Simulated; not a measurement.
# Pd2Te2, r2SCANh: a self-consistent calculation at fixed positions

Program: an electronic-structure code (development build), plane waves with its own PAW datasets. The cell matches entry 1538227 of the Crystallography Open Database, at 0.989 times its volume per atom.

## Input

Lengths are in Å, energies in eV and positions fractional. Keys for the starting density, mixing and convergence are left out.

```yaml
crystal:
  lattice:
    - [4.13731835, 0.0, 0.0]
    - [-2.06865918, 3.58301873, 0.0]
    - [0.0, 0.0, 5.6517078]
  atoms:
    - { symbol: Pd, position: [0.0, 0.0, 0.0], spin: 1.0 }
    - { symbol: Pd, position: [0.0, 0.0, 0.5], spin: -1.0 }
    - { symbol: Te, position: [0.3333, 0.6667, 0.25], spin: 0.0 }
    - { symbol: Te, position: [0.6666, 0.3333, 0.75], spin: 0.0 }
kpoints:
  mp_grid: { grid: [5, 5, 3], shift: [0, 0, 0] }
magnetization:
  spin_polarized: true
scf:
  occupations: { method: fermi_dirac, width: 0.0106 }
hamiltonian:
  pseudopotentials: { kind: paw }
  xc: r2scanh
basis:
  ecutwfc: 500
```

## Result

- Free energy: -27961.5928 eV per cell, -6990.3982 eV per atom (its zero depends on the PAW datasets)
- Energy extrapolated to zero smearing: -27961.5926 eV per cell
- Valence electrons: 68
- k-points at the start of the run: 24
- Spin: collinear
- Total spin moment of the cell: about -0.1 μB

Electrons near each atom are the smooth valence density's integral over a sphere (radii in Å: Pd 1.40, Te 1.40). The spheres may overlap, only waves up to 11 Å⁻¹ are summed, and the values aren't ionic charges. The spin moments are the program's own, from other spheres that don't overlap.

| Atom | Electrons | Spin moment, μB |
|---|---|---|
| Pd 1 | 17.42 | -0.03 |
| Pd 2 | 17.42 | -0.03 |
| Te 3 | 14.11 | -0.02 |
| Te 4 | 14.11 | -0.02 |

Long-wave Fourier components of the smooth valence density, as its integral over the cell times exp(-iG·r), in electrons:

| h k l | d, Å | Re | Im |
|---|---|---|---|
| 1 -1 0 | 3.583 | 15.6 | 0.00 |
| 1 0 0 | 3.583 | 15.6 | 0.00 |
| 0 1 0 | 3.583 | 15.6 | 0.00 |
| 1 -1 1 | 3.026 | 16.3 | 0.01 |
| 1 -1 -1 | 3.026 | -16.3 | -0.01 |
| 1 0 1 | 3.026 | -16.3 | -0.01 |
| 1 0 -1 | 3.026 | 16.3 | 0.01 |
| 0 1 1 | 3.026 | 16.3 | 0.00 |
| 0 1 -1 | 3.026 | -16.3 | 0.00 |
| 0 0 2 | 2.826 | 4.60 | 0.00 |
| 1 0 2 | 2.219 | 24.0 | 0.00 |
| 1 0 -2 | 2.219 | 24.0 | 0.00 |
| 1 -1 2 | 2.219 | 24.0 | 0.00 |
| 1 -1 -2 | 2.219 | 24.0 | 0.00 |

This state isn't known to be the ground state.
